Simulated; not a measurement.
# IrAl, PBEsol +U: a self-consistent calculation at fixed positions

Program: an electronic-structure code (development build), plane waves with its own PAW datasets. The cell is a known structure type with other elements put in, then strained and with its atoms displaced. It was generated, and needn't be a real material.

## Input

Lengths are in Å, energies in eV and positions fractional. Keys for the starting density, mixing and convergence are left out.

```yaml
crystal:
  lattice:
    - [2.81781, 0.004344, 0.004421]
    - [0.004344, 2.830307, -0.001164]
    - [0.004421, -0.001164, 2.836423]
  atoms:
    - { symbol: Ir, position: [0.453077, 0.425272, 0.429776] }
    - { symbol: Al, position: [0.01082, 0.984359, 0.959247] }
kpoints:
  mp_grid: { grid: [6, 6, 6], shift: [0.5, 0.0, 0.0] }
magnetization:
  spin_polarized: false
scf:
  occupations: { method: fermi_dirac }
  lower_state_search: "off"
hamiltonian:
  pseudopotentials: { kind: paw }
  xc: pbesol
  hubbard:
    projectors: all-electron-ortho-atomic
    sites: [{ species: Ir, l: d, u_eff: 2.08 }]
basis:
  ecutwfc: 420
```

## Result

- Free energy: -12322.9021 eV per cell, -6161.4511 eV per atom (its zero depends on the PAW datasets)
- Energy extrapolated to zero smearing: -12322.8955 eV per cell
- Valence electrons: 20
- k-points at the start of the run: 108
- Spin: not polarised

Electrons near each atom are the smooth valence density's integral over a sphere (radii in Å: Ir 1.40, Al 1.40). The spheres may overlap, only waves up to 11 Å⁻¹ are summed, and the values aren't ionic charges.

| Atom | Electrons |
|---|---|
| Ir 1 | 16.84 |
| Al 2 | 3.70 |

Eigenvalues of the Hubbard occupation matrices (for one spin):

- Ir 1 5d: 0.75 0.76 0.89 0.89 0.90

Long-wave Fourier components of the smooth valence density, as its integral over the cell times exp(-iG·r), in electrons:

| h k l | d, Å | Re | Im |
|---|---|---|---|
| 0 0 1 | 2.836 | -8.14 | -3.97 |
| 0 1 0 | 2.830 | -7.98 | -4.29 |
| 1 0 0 | 2.818 | -8.56 | -2.82 |
| 0 1 -1 | 2.004 | 5.57 | 0.17 |
| 0 1 1 | 2.003 | 3.37 | 4.43 |
| 1 0 1 | 2.002 | 4.08 | 3.77 |
| 1 1 0 | 2.000 | 3.96 | 3.89 |
| 1 0 -1 | 1.996 | 5.46 | -0.79 |
| 1 -1 0 | 1.994 | 5.43 | -0.96 |
| 1 1 1 | 1.636 | -1.48 | -3.48 |
| 1 -1 1 | 1.633 | -3.70 | -0.98 |
| 1 1 -1 | 1.633 | -3.64 | -1.12 |
| 1 -1 -1 | 1.629 | -3.13 | 2.17 |
| 0 0 2 | 1.418 | 1.37 | 1.74 |

This state isn't known to be the ground state.
